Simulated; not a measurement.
# Cu2CaS2, revPBE0: a self-consistent calculation at fixed positions

Program: an electronic-structure code (development build), plane waves with its own PAW datasets. The cell matches entry 4001658 of the Crystallography Open Database, at 1.006 times its volume per atom.

## Input

Lengths are in Å, energies in eV and positions fractional. Keys for the starting density, mixing and convergence are left out.

```yaml
crystal:
  lattice:
    - [1.973692, 3.418535, 0.0]
    - [-1.973692, 3.418535, 0.0]
    - [0.0, 0.0, 6.535225]
  atoms:
    - { symbol: Cu, position: [0.3333, 0.3334, 0.37649], spin: 1.0 }
    - { symbol: Cu, position: [0.6667, 0.6666, 0.62351], spin: 1.0 }
    - { symbol: Ca, position: [0.0, 0.0, 0.0] }
    - { symbol: S, position: [0.3333, 0.3334, 0.7463] }
    - { symbol: S, position: [0.6667, 0.6666, 0.2537] }
kpoints:
  mp_grid: { grid: [3, 3, 2], shift: [0, 0, 0] }
magnetization:
  spin_polarized: true
scf:
  occupations: { method: fermi_dirac, width: 0.0107 }
hamiltonian:
  pseudopotentials: { kind: paw }
  xc: revpbe0
basis:
  ecutwfc: 420
```

## Result

The hybrid ran on the mesh above. Its free energy and density were then corrected to a 5×5×3 mesh, by adding the change that a revPBE run showed between the two meshes.

- Free energy: -16889.0111 eV per cell, -3377.8022 eV per atom (its zero depends on the PAW datasets)
- Valence electrons: 60
- k-points at the start of the run: 8
- Spin: collinear, with every site's spin moment under 0.01 μB

Electrons near each atom are the smooth valence density's integral over a sphere (radii in Å: Cu 1.40, Ca 1.40, S 1.32). The spheres may overlap, only waves up to 11 Å⁻¹ are summed, and the values aren't ionic charges.

| Atom | Electrons |
|---|---|
| Cu 1 | 18.58 |
| Cu 2 | 18.58 |
| Ca 3 | 8.46 |
| S 4 | 5.50 |
| S 5 | 5.50 |

Long-wave Fourier components of the smooth valence density, as its integral over the cell times exp(-iG·r), in electrons:

| h k l | d, Å | Re | Im |
|---|---|---|---|
| 0 0 1 | 6.535 | -17.2 | 0.00 |
| 1 0 0 | 3.418 | -12.5 | 0.00 |
| 1 1 0 | 3.418 | -12.5 | 0.00 |
| 0 1 0 | 3.418 | -12.5 | 0.00 |
| 0 0 2 | 3.268 | 0.45 | 0.00 |
| 1 0 1 | 3.029 | 2.99 | 0.00 |
| 1 0 -1 | 3.029 | 29.3 | 0.00 |
| 1 1 1 | 3.029 | 29.3 | 0.00 |
| 1 1 -1 | 3.029 | 2.99 | 0.00 |
| 0 1 1 | 3.029 | 3.00 | 0.00 |
| 0 1 -1 | 3.029 | 29.3 | 0.00 |
| 1 0 2 | 2.362 | 28.1 | 0.00 |
| 1 0 -2 | 2.362 | -16.6 | 0.00 |
| 1 1 2 | 2.362 | -16.6 | 0.00 |

This state isn't known to be the ground state.
